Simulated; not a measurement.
# Rh2Nb2O8, r2SCAN: a self-consistent calculation at fixed positions

Program: an electronic-structure code (development build), plane waves with its own PAW datasets. The cell is a known structure type with other elements put in, at an estimated volume. It was generated, and needn't be a real material.

## Input

Lengths are in Å, energies in eV and positions fractional. Keys for the starting density, mixing and convergence are left out.

```yaml
crystal:
  lattice:
    - [0.0, 3.861898, 0.0]
    - [6.302339, -1.930949, 0.0]
    - [2.034148, 0.0, -6.41244]
  atoms:
    - { symbol: Rh, position: [0.1947, 0.3894, 0.2012] }
    - { symbol: Rh, position: [0.8053, 0.6106, 0.7988] }
    - { symbol: Nb, position: [0.1023, 0.2046, 0.7709] }
    - { symbol: Nb, position: [0.8977, 0.7954, 0.2291] }
    - { symbol: O, position: [0.262, 0.524, 0.854] }
    - { symbol: O, position: [0.738, 0.476, 0.146] }
    - { symbol: O, position: [0.362, 0.724, 0.201] }
    - { symbol: O, position: [0.638, 0.276, 0.799] }
    - { symbol: O, position: [0.058, 0.116, 0.131] }
    - { symbol: O, position: [0.942, 0.884, 0.869] }
    - { symbol: O, position: [0.135, 0.27, 0.489] }
    - { symbol: O, position: [0.865, 0.73, 0.511] }
kpoints:
  mp_grid: { grid: [5, 3, 3], shift: [0.0, 0.5, 0.5] }
magnetization:
  spin_polarized: false
scf:
  occupations: { method: methfessel_paxton, width: 0.0195 }
  lower_state_search: "off"
hamiltonian:
  pseudopotentials: { kind: paw }
  xc: r2scan
basis:
  ecutwfc: 500
```

## Result

- Free energy: -26509.0077 eV per cell, -2209.0840 eV per atom (its zero depends on the PAW datasets)
- Energy extrapolated to zero smearing: -26509.0077 eV per cell
- Valence electrons: 108
- k-points at the start of the run: 23
- Spin: not polarised

Electrons near each atom are the smooth valence density's integral over a sphere (radii in Å: Rh 1.40, Nb 1.40, O 0.95). The spheres may overlap, only waves up to 11 Å⁻¹ are summed, and the values aren't ionic charges.

| Atom | Electrons |
|---|---|
| Rh 1 | 16.83 |
| Rh 2 | 16.83 |
| Nb 3 | 11.94 |
| Nb 4 | 11.94 |
| O 5 | 5.72 |
| O 6 | 5.72 |
| O 7 | 5.80 |
| O 8 | 5.80 |
| O 9 | 5.80 |
| O 10 | 5.80 |
| O 11 | 5.82 |
| O 12 | 5.82 |

Long-wave Fourier components of the smooth valence density, as the integral over the cell of the density times exp(-iG·r), in electrons:

| h k l | d, Å | Re | Im |
|---|---|---|---|
| 0 0 1 | 6.412 | 18.6 | 0.00 |
| 0 1 0 | 6.007 | -22.7 | 0.00 |
| 0 1 1 | 5.246 | -1.60 | 0.00 |
| 0 1 -1 | 3.842 | -8.44 | 0.00 |
| 1 0 0 | 3.677 | 29.6 | 0.00 |
| 1 -1 0 | 3.677 | 29.6 | 0.00 |
| 1 0 1 | 3.325 | -12.8 | 0.00 |
| 1 -1 -1 | 3.325 | -12.8 | 0.00 |
| 0 1 2 | 3.269 | 6.45 | 0.00 |
| 0 0 2 | 3.206 | -33.2 | 0.00 |
| 0 2 1 | 3.104 | 32.3 | 0.00 |
| 1 0 -1 | 3.069 | 14.6 | 0.00 |
| 1 -1 1 | 3.069 | 14.6 | 0.00 |
| 0 2 0 | 3.004 | -15.1 | 0.00 |

This state isn't known to be the ground state.
